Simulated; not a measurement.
# IGa, HSE06: a self-consistent calculation at fixed positions

Program: an electronic-structure code (development build), plane waves with its own PAW datasets. The cell is a known structure type with other elements put in, at an estimated volume. It was generated, and needn't be a real material.

## Input

Lengths are in Å, energies in eV and positions fractional. Keys for the starting density, mixing and convergence are left out.

```yaml
crystal:
  lattice:
    - [3.780118, 0.0, 0.0]
    - [0.0, 3.780118, 0.0]
    - [0.0, 0.0, 3.780118]
  atoms:
    - { symbol: I, position: [0.5, 0.5, 0.5] }
    - { symbol: Ga, position: [0.0, 0.0, 0.0] }
kpoints:
  mp_grid: { grid: [3, 3, 3], shift: [0, 0, 0] }
magnetization:
  spin_polarized: false
scf:
  occupations: { method: fermi_dirac }
hamiltonian:
  pseudopotentials: { kind: paw }
  xc: hse06
basis:
  ecutwfc: 420
```

## Result

The hybrid ran on the mesh above. Its free energy and density were then corrected to a 5×5×5 mesh, by adding the change that a PBE run showed between the two meshes.

- Free energy: -11301.2889 eV per cell, -5650.6444 eV per atom (its zero depends on the PAW datasets)
- Valence electrons: 30
- k-points at the start of the run: 4
- Spin: not polarised

Electrons near each atom are the smooth valence density's integral over a sphere (radii in Å: I 1.40, Ga 1.40). The spheres may overlap, only waves up to 11 Å⁻¹ are summed, and the values aren't ionic charges.

| Atom | Electrons |
|---|---|
| I 1 | 15.14 |
| Ga 2 | 11.57 |

Long-wave Fourier components of the smooth valence density, as the integral over the cell of the density times exp(-iG·r), in electrons:

| h k l | d, Å | Re | Im |
|---|---|---|---|
| 0 0 1 | 3.780 | -1.99 | 0.00 |
| 0 1 0 | 3.780 | -1.99 | 0.00 |
| 1 0 0 | 3.780 | -1.99 | 0.00 |
| 0 1 1 | 2.673 | 17.6 | 0.00 |
| 0 1 -1 | 2.673 | 17.6 | 0.00 |
| 1 0 1 | 2.673 | 17.6 | 0.00 |
| 1 0 -1 | 2.673 | 17.6 | 0.00 |
| 1 1 0 | 2.673 | 17.6 | 0.00 |
| 1 -1 0 | 2.673 | 17.6 | 0.00 |
| 1 1 1 | 2.183 | 0.27 | 0.00 |
| 1 1 -1 | 2.183 | 0.27 | 0.00 |
| 1 -1 1 | 2.183 | 0.27 | 0.00 |
| 1 -1 -1 | 2.183 | 0.27 | 0.00 |
| 0 0 2 | 1.890 | 12.6 | 0.00 |

This state isn't known to be the ground state.
